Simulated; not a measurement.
# O6W2, revPBE +U with spin-orbit coupling: a self-consistent calculation at fixed positions

Program: an electronic-structure code (development build), plane waves with its own PAW datasets. The cell is strained, with displaced atoms. It was generated, and needn't be a real material.

## Input

Lengths are in Å, energies in eV and positions fractional. Keys for the starting density, mixing and convergence are left out.

```yaml
crystal:
  lattice:
    - [5.70927261, -0.02772725, 0.02241925]
    - [-0.02772725, 5.63778781, -0.00848171]
    - [0.01510617, -0.005715, 3.82598957]
  atoms:
    - { symbol: O, position: [0.24840293, 0.23711596, 0.49432117] }
    - { symbol: O, position: [0.7448431, 0.75928304, 0.47512693] }
    - { symbol: W, position: [0.24378222, 0.24563844, 0.93205033], spin: 1, spin_axis: [0.00395, -0.00149, 0.99999] }
    - { symbol: W, position: [0.74502336, 0.74887648, 0.09125689], spin: 1, spin_axis: [0.00395, -0.00149, 0.99999] }
    - { symbol: O, position: [0.9846655, 0.99744704, 0.02165822] }
    - { symbol: O, position: [0.50467344, 0.00597383, 0.9827282] }
    - { symbol: O, position: [0.49447542, 0.50754358, 0.01923707] }
    - { symbol: O, position: [0.99311365, 0.49315272, 0.01381854] }
kpoints:
  mp_grid: { grid: [3, 3, 5], shift: [0.5, 0.0, 0.5] }
magnetization:
  noncollinear: true
  spin_orbit: true
scf:
  occupations: { method: fermi_dirac }
hamiltonian:
  pseudopotentials: { kind: paw_fr }
  xc: revpbe
  hubbard:
    projectors: all-electron-ortho-atomic
    sites: [{ species: W, l: d, u_eff: 2.62 }]
basis:
  ecutwfc: 420
```

## Result

- Free energy: -24241.6139 eV per cell, -3030.2017 eV per atom (its zero depends on the PAW datasets)
- Energy extrapolated to zero smearing: -24241.6127 eV per cell
- Valence electrons: 64
- k-points at the start of the run: 45
- Spin: spinor wavefunctions, with every site's spin moment under 0.01 μB

Electrons near each atom are the smooth valence density's integral over a sphere (radii in Å: O 0.95, W 1.40). The spheres may overlap, only waves up to 11 Å⁻¹ are summed, and the values aren't ionic charges.

| Atom | Electrons |
|---|---|
| O 1 | 5.91 |
| O 2 | 6.32 |
| W 3 | 13.09 |
| W 4 | 14.25 |
| O 5 | 5.70 |
| O 6 | 5.66 |
| O 7 | 5.68 |
| O 8 | 5.67 |

Eigenvalues of the Hubbard occupation matrices (spin and orbital together):

- W 3 5d: 0.33 0.33 0.34 0.34 0.36 0.36 0.38 0.38 0.40 0.40
- W 4 5d: 0.33 0.33 0.34 0.34 0.36 0.36 0.38 0.38 0.44 0.44

Long-wave Fourier components of the smooth valence density, as its integral over the cell times exp(-iG·r), in electrons:

| h k l | d, Å | Re | Im |
|---|---|---|---|
| 1 0 0 | 5.709 | -0.07 | 0.73 |
| 0 1 0 | 5.638 | 1.00 | -0.12 |
| 1 -1 0 | 4.031 | 28.2 | 1.22 |
| 1 1 0 | 3.992 | -28.1 | -0.86 |
| 0 0 1 | 3.826 | 25.6 | -3.30 |
| 1 0 1 | 3.190 | 8.04 | -0.47 |
| 0 1 -1 | 3.170 | -8.35 | -1.36 |
| 1 0 -1 | 3.167 | -7.69 | 0.94 |
| 0 1 1 | 3.161 | 7.31 | 0.43 |
| 2 0 0 | 2.854 | -4.69 | -0.05 |
| 0 2 0 | 2.819 | -4.49 | -0.87 |
| 1 -1 1 | 2.786 | 3.08 | -2.10 |
| 1 1 1 | 2.767 | -2.82 | 0.49 |
| 1 -1 -1 | 2.764 | 2.62 | 3.60 |

This state isn't known to be the ground state.
